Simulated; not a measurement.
# AgSbLi2, r2SCAN: a self-consistent calculation at fixed positions

Program: an electronic-structure code (development build), plane waves with its own PAW datasets. The cell is a known structure type with other elements put in, at an estimated volume, with no exact symmetry. It was generated, and needn't be a real material.

## Input

Lengths are in Å, energies in eV and positions fractional. Keys for the starting density, mixing and convergence are left out.

```yaml
crystal:
  lattice:
    - [0.05795335, 3.24031828, 3.24084142]
    - [3.32881772, 0.00588982, 3.29290495]
    - [3.28328153, 3.24684561, 0.05142601]
  atoms:
    - { symbol: Ag, position: [0.785653, 0.74822, 0.745279] }
    - { symbol: Sb, position: [0.002036, 0.955015, 0.020755] }
    - { symbol: Li, position: [0.236993, 0.27646, 0.221937] }
    - { symbol: Li, position: [0.543038, 0.41575, 0.539862] }
kpoints:
  mp_grid: { grid: [5, 5, 5], shift: [0.5, 0.0, 0.0] }
magnetization:
  spin_polarized: false
scf:
  occupations: { method: fermi_dirac, width: 0.0399 }
  lower_state_search: "off"
hamiltonian:
  pseudopotentials: { kind: paw }
  xc: r2scan
basis:
  ecutwfc: 500
```

## Result

- Free energy: -14515.0390 eV per cell, -3628.7598 eV per atom (its zero depends on the PAW datasets)
- Energy extrapolated to zero smearing: -14515.0390 eV per cell
- Valence electrons: 40
- k-points at the start of the run: 63
- Spin: not polarised

Electrons near each atom are the smooth valence density's integral over a sphere (radii in Å: Ag 1.40, Sb 1.40, Li 1.40). The spheres may overlap, only waves up to 11 Å⁻¹ are summed, and the values aren't ionic charges.

| Atom | Electrons |
|---|---|
| Ag 1 | 18.20 |
| Sb 2 | 13.29 |
| Li 3 | 2.77 |
| Li 4 | 2.67 |

Long-wave Fourier components of the smooth valence density, as the integral over the cell of the density times exp(-iG·r), in electrons:

| h k l | d, Å | Re | Im |
|---|---|---|---|
| 1 1 1 | 3.800 | 5.60 | -10.8 |
| 0 1 0 | 3.791 | 7.89 | 14.4 |
| 0 0 1 | 3.721 | 8.34 | 11.6 |
| 1 0 0 | 3.711 | 11.8 | 12.4 |
| 0 1 1 | 3.276 | -4.04 | 1.43 |
| 1 0 1 | 3.241 | -3.90 | -0.24 |
| 1 1 0 | 3.240 | -3.96 | 6.03 |
| 1 2 1 | 2.341 | 19.2 | 1.78 |
| 1 1 2 | 2.308 | 19.8 | -1.43 |
| 1 -1 0 | 2.299 | 18.7 | -5.03 |
| 0 1 -1 | 2.292 | 18.7 | 3.09 |
| 2 1 1 | 2.291 | 18.9 | -3.22 |
| 1 0 -1 | 2.268 | 19.3 | -1.86 |
| 1 2 2 | 1.991 | 5.44 | 7.96 |

This state isn't known to be the ground state.
